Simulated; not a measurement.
# CsCdBr3, a composed functional: a self-consistent calculation at fixed positions

Program: an electronic-structure code (development build), plane waves with its own PAW datasets. The cell matches entry 1010122 of the Crystallography Open Database, at 0.978 times its volume per atom.

## Input

Lengths are in Å, energies in eV and positions fractional. Keys for the starting density, mixing and convergence are left out.

```yaml
crystal:
  lattice:
    - [5.29106, 0.0, 0.0]
    - [0.0, 5.29106, 0.0]
    - [0.0, 0.0, 5.29106]
  atoms:
    - { symbol: Cs, position: [0.0, 0.0, 0.0] }
    - { symbol: Cd, position: [0.5, 0.5, 0.5] }
    - { symbol: Br, position: [0.0, 0.5, 0.5] }
    - { symbol: Br, position: [0.5, 0.0, 0.5] }
    - { symbol: Br, position: [0.5, 0.5, 0.0] }
kpoints:
  mp_grid: { grid: [2, 2, 2], shift: [0, 0, 0] }
magnetization:
  spin_polarized: false
scf:
  occupations: { method: fermi_dirac }
hamiltonian:
  pseudopotentials: { kind: paw }
  xc: { exchange: pbesol, correlation: pbesol, exx: { coeff: 0.31 } }
basis:
  ecutwfc: 420
```

## Result

The hybrid ran on the mesh above. Its free energy and density were then corrected to a 4×4×4 mesh, by adding the change that a PBEsol run showed between the two meshes.

- Free energy: -22105.0762 eV per cell, -4421.0152 eV per atom (its zero depends on the PAW datasets)
- Valence electrons: 50
- k-points at the start of the run: 4
- Spin: not polarised

Electrons near each atom are the smooth valence density's integral over a sphere (radii in Å: Cs 1.40, Cd 1.40, Br 1.40). The spheres may overlap, only waves up to 11 Å⁻¹ are summed, and the values aren't ionic charges.

| Atom | Electrons |
|---|---|
| Cs 1 | 6.68 |
| Cd 2 | 18.72 |
| Br 3 | 6.18 |
| Br 4 | 6.18 |
| Br 5 | 6.18 |

Long-wave Fourier components of the smooth valence density, as the integral over the cell of the density times exp(-iG·r), in electrons:

| h k l | d, Å | Re | Im |
|---|---|---|---|
| 0 0 1 | 5.291 | -16.4 | 0.00 |
| 0 1 0 | 5.291 | -16.4 | 0.00 |
| 1 0 0 | 5.291 | -16.4 | 0.00 |
| 0 1 1 | 3.741 | 15.4 | 0.00 |
| 0 1 -1 | 3.741 | 15.4 | 0.00 |
| 1 0 1 | 3.741 | 15.4 | 0.00 |
| 1 0 -1 | 3.741 | 15.4 | 0.00 |
| 1 1 0 | 3.741 | 15.4 | 0.00 |
| 1 -1 0 | 3.741 | 15.4 | 0.00 |
| 1 1 1 | 3.055 | -1.56 | 0.00 |
| 1 1 -1 | 3.055 | -1.56 | 0.00 |
| 1 -1 1 | 3.055 | -1.56 | 0.00 |
| 1 -1 -1 | 3.055 | -1.56 | 0.00 |
| 0 0 2 | 2.646 | 21.0 | 0.00 |

This state isn't known to be the ground state.
